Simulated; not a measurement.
# Ir2B2, PBE: a self-consistent calculation at fixed positions

Program: an electronic-structure code (development build), plane waves with its own PAW datasets. The cell is a known structure type with other elements put in, then strained and with its atoms displaced. It was generated, and needn't be a real material.

## Input

Lengths are in Å, energies in eV and positions fractional. Keys for the starting density, mixing and convergence are left out.

```yaml
crystal:
  lattice:
    - [1.705675, 2.933611, 0.004153]
    - [-1.669445, 2.912693, -0.034127]
    - [0.04626, -0.020913, 3.826688]
  atoms:
    - { symbol: Ir, position: [0.320115, 0.347464, 0.24842] }
    - { symbol: Ir, position: [0.674998, 0.668676, 0.73895] }
    - { symbol: B, position: [0.002558, 0.997565, 0.993046] }
    - { symbol: B, position: [0.9898, 0.004389, 0.503334] }
kpoints:
  mp_grid: { grid: [6, 6, 5], shift: [0.5, 0.5, 0.0] }
magnetization:
  spin_polarized: false
scf:
  occupations: { method: fermi_dirac }
  lower_state_search: "off"
hamiltonian:
  pseudopotentials: { kind: paw }
  xc: pbe
basis:
  ecutwfc: 420
```

## Result

- Free energy: -24182.5442 eV per cell, -6045.6361 eV per atom (its zero depends on the PAW datasets)
- Energy extrapolated to zero smearing: -24182.5350 eV per cell
- Valence electrons: 40
- k-points at the start of the run: 90
- Spin: not polarised

Electrons near each atom are the smooth valence density's integral over a sphere (radii in Å: Ir 1.40, B 1.15). The spheres may overlap, only waves up to 11 Å⁻¹ are summed, and the values aren't ionic charges.

| Atom | Electrons |
|---|---|
| Ir 1 | 16.72 |
| Ir 2 | 16.77 |
| B 3 | 3.59 |
| B 4 | 3.68 |

Long-wave Fourier components of the smooth valence density, as its integral over the cell times exp(-iG·r), in electrons:

| h k l | d, Å | Re | Im |
|---|---|---|---|
| 0 0 1 | 3.826 | -0.73 | 0.09 |
| 1 0 0 | 2.938 | -5.90 | -0.07 |
| 1 1 0 | 2.923 | -7.54 | 0.42 |
| 0 1 0 | 2.906 | -7.65 | 0.51 |
| 1 0 1 | 2.348 | -13.1 | -0.74 |
| 0 1 -1 | 2.344 | 12.7 | -1.18 |
| 1 1 -1 | 2.335 | -12.3 | 0.83 |
| 1 0 -1 | 2.314 | 13.2 | -0.46 |
| 1 1 1 | 2.311 | 12.5 | 0.07 |
| 0 1 1 | 2.286 | -11.8 | 0.23 |
| 0 0 2 | 1.913 | -9.50 | -0.81 |
| 2 1 0 | 1.697 | 8.40 | -0.14 |
| 1 -1 0 | 1.687 | 8.25 | 0.53 |
| 1 2 0 | 1.678 | 8.15 | -0.66 |

This state isn't known to be the ground state.
